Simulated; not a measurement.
# GaO2Cu, r2SCAN: a self-consistent calculation at fixed positions

Program: an electronic-structure code (development build), plane waves with its own PAW datasets. The cell is strained, with displaced atoms. It was generated, and needn't be a real material.

## Input

Lengths are in Å, energies in eV and positions fractional. Keys for the starting density, mixing and convergence are left out.

```yaml
crystal:
  lattice:
    - [0.785996, -1.341277, -2.628823]
    - [0.017557, 1.588994, -2.64963]
    - [5.219165, 1.351348, 2.594493]
  atoms:
    - { symbol: Ga, position: [0.49428, 0.524075, 0.507867] }
    - { symbol: O, position: [0.113867, 0.077147, 0.327348] }
    - { symbol: O, position: [0.904334, 0.848464, 0.68232] }
    - { symbol: Cu, position: [0.995516, 0.998396, 0.996399] }
kpoints:
  mp_grid: { grid: [7, 7, 3], shift: [0.5, 0.5, 0.0] }
magnetization:
  spin_polarized: false
scf:
  occupations: { method: fermi_dirac }
hamiltonian:
  pseudopotentials: { kind: paw }
  xc: r2scan
basis:
  ecutwfc: 500
```

## Result

- Free energy: -11559.2625 eV per cell, -2889.8156 eV per atom (its zero depends on the PAW datasets)
- Energy extrapolated to zero smearing: -11559.2624 eV per cell
- Valence electrons: 44
- k-points at the start of the run: 74
- Spin: not polarised

Electrons near each atom are the smooth valence density's integral over a sphere (radii in Å: Ga 1.40, O 0.95, Cu 1.40). The spheres may overlap, only waves up to 11 Å⁻¹ are summed, and the values aren't ionic charges.

| Atom | Electrons |
|---|---|
| Ga 1 | 12.65 |
| O 2 | 5.76 |
| O 3 | 5.81 |
| Cu 4 | 18.93 |

Long-wave Fourier components of the smooth valence density, as the integral over the cell of the density times exp(-iG·r), in electrons:

| h k l | d, Å | Re | Im |
|---|---|---|---|
| 0 0 1 | 5.732 | 1.18 | 1.09 |
| 0 0 2 | 2.866 | 17.7 | 0.12 |
| 1 1 -1 | 2.636 | 11.7 | 2.11 |
| 0 1 0 | 2.621 | 11.3 | 2.83 |
| 1 0 0 | 2.593 | 11.6 | -0.28 |
| 1 1 0 | 2.560 | 23.1 | -0.14 |
| 0 1 -1 | 2.530 | 23.4 | -0.45 |
| 1 0 -1 | 2.501 | 22.9 | 0.71 |
| 0 1 1 | 2.260 | 13.6 | -2.44 |
| 1 1 -2 | 2.258 | 14.0 | -1.72 |
| 1 0 1 | 2.245 | 13.7 | 1.09 |
| 1 1 1 | 2.122 | -1.55 | 1.01 |
| 0 1 -2 | 2.095 | -1.47 | -1.88 |
| 1 0 -2 | 2.077 | -1.55 | -1.20 |

This state isn't known to be the ground state.
